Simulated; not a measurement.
# TbMn2Sb2, PBE +U: a self-consistent calculation at fixed positions

Program: an electronic-structure code (development build), plane waves with its own PAW datasets. The cell is a known structure type with other elements put in, at an estimated volume. It was generated, and needn't be a real material.

## Input

Lengths are in Å, energies in eV and positions fractional. Keys for the starting density, mixing and convergence are left out.

```yaml
crystal:
  lattice:
    - [4.64483901, 0.0, 0.0]
    - [-2.322419, 4.02255151, 0.0]
    - [0.0, 0.0, 7.6410786]
  atoms:
    - { symbol: Tb, position: [0.0, 0.0, 0.0] }
    - { symbol: Mn, position: [0.3333, 0.6667, 0.62] }
    - { symbol: Mn, position: [0.6667, 0.3333, 0.38] }
    - { symbol: Sb, position: [0.3333, 0.6667, 0.26] }
    - { symbol: Sb, position: [0.6667, 0.3333, 0.74] }
kpoints:
  mp_grid: { grid: [5, 5, 3], shift: [0.0, 0.0, 0.5] }
magnetization:
  spin_polarized: true
scf:
  occupations: { method: gaussian, width: 0.249 }
hamiltonian:
  pseudopotentials: { kind: paw }
  xc: pbe
  hubbard:
    projectors: all-electron-ortho-atomic
    sites:
      - { species: Mn, l: d, u_eff: 1.16 }
      - { species: Tb, l: f, u_eff: 5.88 }
basis:
  ecutwfc: 420
```

## Result

- Free energy: -30710.0740 eV per cell, -6142.0148 eV per atom (its zero depends on the PAW datasets)
- Energy extrapolated to zero smearing: -30710.0234 eV per cell
- Valence electrons: 79
- k-points at the start of the run: 38 (the crystal's symmetry wasn't imposed)
- Spin: collinear
- Total spin moment of the cell: about 6.3 μB

Electrons near each atom are the smooth valence density's integral over a sphere (radii in Å: Tb 1.40, Mn 1.40, Sb 1.40). The spheres may overlap, only waves up to 11 Å⁻¹ are summed, and the values aren't ionic charges. The spin moments are the program's own, from other spheres that don't overlap.

| Atom | Electrons | Spin moment, μB |
|---|---|---|
| Tb 1 | 16.51 | 6.16 |
| Mn 2 | 13.92 | 4.12 |
| Mn 3 | 13.93 | -4.11 |
| Sb 4 | 13.23 | -0.02 |
| Sb 5 | 13.23 | -0.02 |

Long-wave Fourier components of the smooth valence density, as its integral over the cell times exp(-iG·r), in electrons:

| h k l | d, Å | Re | Im |
|---|---|---|---|
| 0 0 1 | 7.641 | -4.96 | -0.01 |
| 0 1 0 | 4.023 | -9.10 | 0.00 |
| 1 0 0 | 4.022 | -9.10 | 0.00 |
| 1 -1 0 | 4.022 | -9.13 | -0.01 |
| 0 0 2 | 3.821 | -6.21 | 0.00 |
| 0 1 1 | 3.559 | 25.8 | 0.00 |
| 0 1 -1 | 3.559 | 17.5 | 0.00 |
| 1 0 1 | 3.559 | 17.5 | 0.00 |
| 1 0 -1 | 3.559 | 25.8 | 0.00 |
| 1 -1 1 | 3.559 | 25.8 | 0.00 |
| 1 -1 -1 | 3.559 | 17.6 | 0.00 |
| 0 1 2 | 2.770 | 33.4 | 0.01 |
| 0 1 -2 | 2.770 | 3.17 | 0.00 |
| 1 0 2 | 2.770 | 3.17 | 0.00 |

This state isn't known to be the ground state. An open f shell has many self-consistent states, and a run often ends in a higher one.
